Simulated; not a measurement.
# Pd3Cd3Pr3, PBE +U: a self-consistent calculation at fixed positions

Program: an electronic-structure code (development build), plane waves with its own PAW datasets. The cell is a known structure type with other elements put in, at an estimated volume. It was generated, and needn't be a real material.

## Input

Lengths are in Å, energies in eV and positions fractional. Keys for the starting density, mixing and convergence are left out.

```yaml
crystal:
  lattice:
    - [3.80837, 6.59629, 0.0]
    - [-3.80837, 6.59629, 0.0]
    - [0.0, 0.0, 3.805445]
  atoms:
    - { symbol: Pd, position: [0.0, 0.0, 0.5] }
    - { symbol: Cd, position: [0.245, 0.755, 0.0] }
    - { symbol: Cd, position: [0.755, 0.0, 0.0] }
    - { symbol: Cd, position: [0.0, 0.245, 0.0] }
    - { symbol: Pr, position: [0.585, 0.415, 0.5] }
    - { symbol: Pr, position: [0.415, 0.0, 0.5] }
    - { symbol: Pr, position: [0.0, 0.585, 0.5] }
    - { symbol: Pd, position: [0.3333, 0.3334, 0.0] }
    - { symbol: Pd, position: [0.6667, 0.6666, 0.0] }
kpoints:
  mp_grid: { grid: [3, 3, 5], shift: [0.0, 0.0, 0.0] }
magnetization:
  spin_polarized: false
scf:
  occupations: { method: fermi_dirac }
hamiltonian:
  pseudopotentials: { kind: paw }
  xc: pbe
  hubbard:
    projectors: all-electron-ortho-atomic
    sites: [{ species: Cd, l: d, u_eff: 6.72 }]
basis:
  ecutwfc: 420
```

## Result

- Free energy: -66488.7877 eV per cell, -7387.6431 eV per atom (its zero depends on the PAW datasets)
- Energy extrapolated to zero smearing: -66488.1431 eV per cell
- Valence electrons: 153
- k-points at the start of the run: 12
- Spin: not polarised

Electrons near each atom are the smooth valence density's integral over a sphere (radii in Å: Pd 1.40, Cd 1.40, Pr 1.40). The spheres may overlap, only waves up to 11 Å⁻¹ are summed, and the values aren't ionic charges.

| Atom | Electrons |
|---|---|
| Pd 1 | 17.47 |
| Cd 2 | 18.95 |
| Cd 3 | 18.95 |
| Cd 4 | 18.95 |
| Pr 5 | 10.47 |
| Pr 6 | 10.47 |
| Pr 7 | 10.47 |
| Pd 8 | 17.38 |
| Pd 9 | 17.38 |

Eigenvalues of the Hubbard occupation matrices (for one spin):

- Cd 2 4d: 0.99 0.99 0.99 1.00 1.00
- Cd 3 4d: 0.99 0.99 0.99 1.00 1.00
- Cd 4 4d: 0.99 0.99 0.99 1.00 1.00

Long-wave Fourier components of the smooth valence density, as its integral over the cell times exp(-iG·r), in electrons:

| h k l | d, Å | Re | Im |
|---|---|---|---|
| 0 1 0 | 6.596 | 11.7 | 0.00 |
| 1 1 0 | 6.596 | 11.7 | 0.00 |
| 1 0 0 | 6.596 | 11.7 | 0.00 |
| 1 2 0 | 3.808 | 17.3 | 15.9 |
| 1 -1 0 | 3.808 | 17.3 | 15.9 |
| 2 1 0 | 3.808 | 17.3 | -15.9 |
| 0 0 1 | 3.805 | 37.6 | 0.00 |
| 0 2 0 | 3.298 | -1.78 | 0.00 |
| 2 2 0 | 3.298 | -1.81 | 0.00 |
| 2 0 0 | 3.298 | -1.81 | 0.00 |
| 0 1 1 | 3.296 | -5.32 | 0.00 |
| 0 1 -1 | 3.296 | -5.32 | 0.00 |
| 1 0 1 | 3.296 | -5.31 | 0.00 |
| 1 0 -1 | 3.296 | -5.31 | 0.00 |

This state isn't known to be the ground state.
